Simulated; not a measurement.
# Sm4S4, r2SCAN: a self-consistent calculation at fixed positions

Program: an electronic-structure code (development build), plane waves with its own PAW datasets. The cell is strained, with displaced atoms. It was generated, and needn't be a real material.

## Input

Lengths are in Å, energies in eV and positions fractional. Keys for the starting density, mixing and convergence are left out.

```yaml
crystal:
  lattice:
    - [-5.970744, 3.011912, 2.927133]
    - [3.003963, -2.985718, 5.865254]
    - [2.94908, 2.936497, 0.002831]
  atoms:
    - { symbol: Sm, position: [0.240133, 0.382393, 0.050959] }
    - { symbol: Sm, position: [0.261305, 0.860714, 0.677856] }
    - { symbol: Sm, position: [0.766672, 0.159495, 0.329942] }
    - { symbol: Sm, position: [0.759422, 0.618011, 0.898701] }
    - { symbol: S, position: [0.997701, 0.014086, 0.019426] }
    - { symbol: S, position: [0.009981, 0.520784, 0.486047] }
    - { symbol: S, position: [0.502795, 0.757738, 0.199798] }
    - { symbol: S, position: [0.470636, 0.251107, 0.792965] }
kpoints:
  mp_grid: { grid: [3, 3, 5], shift: [0.5, 0.5, 0.5] }
magnetization:
  spin_polarized: false
scf:
  occupations: { method: fermi_dirac, width: 0.0349 }
  lower_state_search: standard
hamiltonian:
  pseudopotentials: { kind: paw }
  xc: r2scan
basis:
  ecutwfc: 500
```

## Result

- Free energy: -36653.8348 eV per cell, -4581.7294 eV per atom (its zero depends on the PAW datasets)
- Energy extrapolated to zero smearing: -36653.8127 eV per cell
- Valence electrons: 88
- k-points at the start of the run: 23
- Spin: not polarised

Electrons near each atom are the smooth valence density's integral over a sphere (radii in Å: Sm 1.40, S 1.32). The spheres may overlap, only waves up to 11 Å⁻¹ are summed, and the values aren't ionic charges.

| Atom | Electrons |
|---|---|
| Sm 1 | 13.77 |
| Sm 2 | 13.74 |
| Sm 3 | 13.71 |
| Sm 4 | 13.70 |
| S 5 | 5.38 |
| S 6 | 5.49 |
| S 7 | 5.43 |
| S 8 | 5.45 |

Long-wave Fourier components of the smooth valence density, as its integral over the cell times exp(-iG·r), in electrons:

| h k l | d, Å | Re | Im |
|---|---|---|---|
| 0 1 0 | 7.100 | -3.90 | -0.82 |
| 1 0 0 | 6.860 | 2.22 | -1.18 |
| 1 -1 0 | 5.488 | -3.53 | 0.82 |
| 1 1 0 | 4.519 | 1.15 | -2.45 |
| 1 0 -1 | 3.986 | -11.5 | 0.43 |
| 0 0 1 | 3.980 | 11.5 | 2.54 |
| 1 -1 -1 | 3.566 | 0.96 | -0.47 |
| 0 1 -1 | 3.552 | 2.36 | 0.45 |
| 0 2 0 | 3.550 | -4.40 | -0.35 |
| 1 -2 0 | 3.433 | -25.1 | 1.42 |
| 2 0 0 | 3.430 | -25.8 | 4.18 |
| 0 1 1 | 3.396 | -25.0 | -2.12 |
| 1 1 -1 | 3.392 | -23.2 | 4.57 |
| 2 -1 0 | 3.351 | 2.72 | 1.55 |

This state isn't known to be the ground state.
